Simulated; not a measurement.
# STm2, PBE0: a self-consistent calculation at fixed positions

Program: an electronic-structure code (development build), plane waves with its own PAW datasets. The cell is a known structure type with other elements put in, at an estimated volume. It was generated, and needn't be a real material.

## Input

Lengths are in Å, energies in eV and positions fractional. Keys for the starting density, mixing and convergence are left out.

```yaml
crystal:
  lattice:
    - [0.0, 3.47827, 3.47827]
    - [3.47827, 0.0, 3.47827]
    - [3.47827, 3.47827, 0.0]
  atoms:
    - { symbol: S, position: [0.0, 0.0, 0.0] }
    - { symbol: Tm, position: [0.25, 0.25, 0.25] }
    - { symbol: Tm, position: [0.75, 0.75, 0.75] }
kpoints:
  mp_grid: { grid: [3, 3, 3], shift: [0, 0, 0] }
magnetization:
  spin_polarized: false
scf:
  occupations: { method: fermi_dirac }
hamiltonian:
  pseudopotentials: { kind: paw }
  xc: pbe0
basis:
  ecutwfc: 420
```

## Result

The hybrid ran on the mesh above. Its free energy and density were then corrected to a 5×5×5 mesh, by adding the change that a PBE run showed between the two meshes.

- Free energy: -26718.5770 eV per cell, -8906.1923 eV per atom (its zero depends on the PAW datasets)
- Valence electrons: 52
- k-points at the start of the run: 4
- Spin: not polarised

Electrons near each atom are the smooth valence density's integral over a sphere (radii in Å: S 1.32, Tm 1.40). The spheres may overlap, only waves up to 11 Å⁻¹ are summed, and the values aren't ionic charges.

| Atom | Electrons |
|---|---|
| S 1 | 5.35 |
| Tm 2 | 20.85 |
| Tm 3 | 20.85 |

Long-wave Fourier components of the smooth valence density, as its integral over the cell times exp(-iG·r), in electrons:

| h k l | d, Å | Re | Im |
|---|---|---|---|
| 0 1 0 | 4.016 | 3.70 | 0.00 |
| 1 0 0 | 4.016 | 3.70 | 0.00 |
| 0 0 1 | 4.016 | 3.70 | 0.00 |
| 1 1 1 | 4.016 | 3.70 | 0.00 |
| 1 1 0 | 3.478 | -30.6 | 0.00 |
| 0 1 1 | 3.478 | -30.6 | 0.00 |
| 1 0 1 | 3.478 | -30.6 | 0.00 |
| 1 -1 0 | 2.459 | 29.7 | 0.00 |
| 0 1 -1 | 2.459 | 29.7 | 0.00 |
| 1 0 -1 | 2.459 | 29.7 | 0.00 |
| 1 2 1 | 2.459 | 29.7 | 0.00 |
| 2 1 1 | 2.459 | 29.7 | 0.00 |
| 1 1 2 | 2.459 | 29.7 | 0.00 |
| 0 2 1 | 2.098 | 0.94 | 0.00 |

This state isn't known to be the ground state.
